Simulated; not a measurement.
# Ta4Se8Ga, a composed functional: a self-consistent calculation at fixed positions

Program: an electronic-structure code (development build), plane waves with its own PAW datasets. The cell is strained, with displaced atoms. It was generated, and needn't be a real material.

## Input

Lengths are in Å, energies in eV and positions fractional. Keys for the starting density, mixing and convergence are left out.

```yaml
crystal:
  lattice:
    - [0.032279, 4.981606, 4.95568]
    - [5.070023, -0.019907, 5.007867]
    - [5.251003, 5.214772, -0.200887]
  atoms:
    - { symbol: Ta, position: [0.580736, 0.650845, 0.586772] }
    - { symbol: Ta, position: [0.193505, 0.57988, 0.621959] }
    - { symbol: Ta, position: [0.604004, 0.593224, 0.182319] }
    - { symbol: Ta, position: [0.567836, 0.199506, 0.62567] }
    - { symbol: Se, position: [0.856808, 0.933625, 0.838458] }
    - { symbol: Se, position: [0.400762, 0.854839, 0.845192] }
    - { symbol: Se, position: [0.824901, 0.8656, 0.427871] }
    - { symbol: Se, position: [0.899403, 0.427008, 0.829781] }
    - { symbol: Se, position: [0.377879, 0.325816, 0.404988] }
    - { symbol: Se, position: [0.856489, 0.361711, 0.413671] }
    - { symbol: Se, position: [0.348901, 0.388385, 0.917856] }
    - { symbol: Se, position: [0.3758, 0.932651, 0.380032] }
    - { symbol: Ga, position: [0.010614, 0.98505, 0.002053] }
kpoints:
  mp_grid: { grid: [3, 3, 3], shift: [0.0, 0.0, 0.5] }
magnetization:
  spin_polarized: false
scf:
  occupations: { method: cold, width: 0.0506 }
  lower_state_search: "off"
hamiltonian:
  pseudopotentials: { kind: paw }
  xc:
    exchange: { pbe: { weight: 1.0, kappa: 0.525, mu: 0.126 } }
    correlation: pbe
basis:
  ecutwfc: 420
```

## Result

- Free energy: -86242.9750 eV per cell, -6634.0750 eV per atom (its zero depends on the PAW datasets)
- Energy extrapolated to zero smearing: -86242.9742 eV per cell
- Valence electrons: 193
- k-points at the start of the run: 14
- Spin: not polarised

Electrons near each atom are the smooth valence density's integral over a sphere (radii in Å: Ta 1.40, Se 1.40, Ga 1.40). The spheres may overlap, only waves up to 11 Å⁻¹ are summed, and the values aren't ionic charges.

| Atom | Electrons |
|---|---|
| Ta 1 | 11.93 |
| Ta 2 | 11.62 |
| Ta 3 | 11.11 |
| Ta 4 | 11.92 |
| Se 5 | 15.25 |
| Se 6 | 15.37 |
| Se 7 | 15.27 |
| Se 8 | 15.29 |
| Se 9 | 15.65 |
| Se 10 | 15.51 |
| Se 11 | 15.27 |
| Se 12 | 15.39 |
| Ga 13 | 12.30 |

Long-wave Fourier components of the smooth valence density, as its integral over the cell times exp(-iG·r), in electrons:

| h k l | d, Å | Re | Im |
|---|---|---|---|
| 0 0 1 | 6.139 | -21.2 | 23.0 |
| 0 1 0 | 5.858 | -4.86 | 4.98 |
| 1 1 1 | 5.825 | -0.48 | -3.56 |
| 1 0 0 | 5.777 | -16.7 | 8.79 |
| 0 1 1 | 5.139 | 5.01 | 1.40 |
| 1 0 1 | 5.100 | 19.7 | -1.15 |
| 1 1 0 | 5.076 | 2.49 | 1.68 |
| 1 1 2 | 3.696 | 11.6 | 0.81 |
| 0 1 -1 | 3.689 | 10.9 | 5.52 |
| 1 0 -1 | 3.662 | 14.9 | -14.4 |
| 1 2 1 | 3.563 | 16.6 | 22.4 |
| 1 -1 0 | 3.549 | 12.0 | 5.12 |
| 2 1 1 | 3.513 | 9.68 | -6.01 |
| 0 1 2 | 3.168 | 13.1 | 8.92 |

This state isn't known to be the ground state.
